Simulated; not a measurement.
# Pd2Sn2Ca2, a composed functional: a self-consistent calculation at fixed positions

Program: an electronic-structure code (development build), plane waves with its own PAW datasets. The cell is a known structure type with other elements put in, at an estimated volume. It was generated, and needn't be a real material.

## Input

Lengths are in Å, energies in eV and positions fractional. Keys for the starting density, mixing and convergence are left out.

```yaml
crystal:
  lattice:
    - [-2.210125, 3.484362, 3.815971]
    - [4.420251, 0.0, 0.0]
    - [2.210125, 3.484362, -3.815971]
  atoms:
    - { symbol: Pd, position: [0.89909, 0.68259, 0.53391] }
    - { symbol: Pd, position: [0.46609, 0.68259, 0.10091] }
    - { symbol: Sn, position: [0.3206, 0.013, 0.2946] }
    - { symbol: Sn, position: [0.7054, 0.013, 0.6794] }
    - { symbol: Ca, position: [0.3058, 0.3058, 0.6942] }
    - { symbol: Ca, position: [0.8876, 0.3876, 0.1124] }
kpoints:
  mp_grid: { grid: [4, 5, 4], shift: [0.0, 0.5, 0.0] }
magnetization:
  spin_polarized: false
scf:
  occupations: { method: fermi_dirac }
  lower_state_search: "off"
hamiltonian:
  pseudopotentials: { kind: paw }
  xc: { exchange: r2scan, correlation: pbe }
basis:
  ecutwfc: 500
```

## Result

- Free energy: -29694.3017 eV per cell, -4949.0503 eV per atom (its zero depends on the PAW datasets)
- Energy extrapolated to zero smearing: -29694.2721 eV per cell
- Valence electrons: 84
- k-points at the start of the run: 27
- Spin: not polarised

Electrons near each atom are the smooth valence density's integral over a sphere (radii in Å: Pd 1.40, Sn 1.40, Ca 1.40). The spheres may overlap, only waves up to 11 Å⁻¹ are summed, and the values aren't ionic charges.

| Atom | Electrons |
|---|---|
| Pd 1 | 17.54 |
| Pd 2 | 17.54 |
| Sn 3 | 12.66 |
| Sn 4 | 12.66 |
| Ca 5 | 8.61 |
| Ca 6 | 8.54 |

Long-wave Fourier components of the smooth valence density, as its integral over the cell times exp(-iG·r), in electrons:

| h k l | d, Å | Re | Im |
|---|---|---|---|
| 0 0 1 | 5.146 | -7.42 | -4.22 |
| 1 0 0 | 5.146 | -7.42 | 4.22 |
| 1 -1 -1 | 3.825 | 0.86 | 12.8 |
| 0 1 0 | 3.825 | 0.86 | 12.7 |
| 1 0 -1 | 3.816 | -2.91 | -12.8 |
| 0 1 1 | 3.733 | -1.21 | 0.00 |
| 1 -1 0 | 3.733 | -1.21 | 0.00 |
| 1 0 1 | 3.484 | -25.1 | 0.00 |
| 1 -1 -2 | 2.668 | -12.7 | -4.17 |
| 0 1 -1 | 2.668 | -12.7 | -4.17 |
| 1 1 0 | 2.668 | -12.7 | -4.17 |
| 2 -1 -1 | 2.668 | -12.7 | -4.17 |
| 0 1 2 | 2.576 | -8.28 | 23.8 |
| 1 1 1 | 2.576 | -8.28 | -23.8 |

This state isn't known to be the ground state.
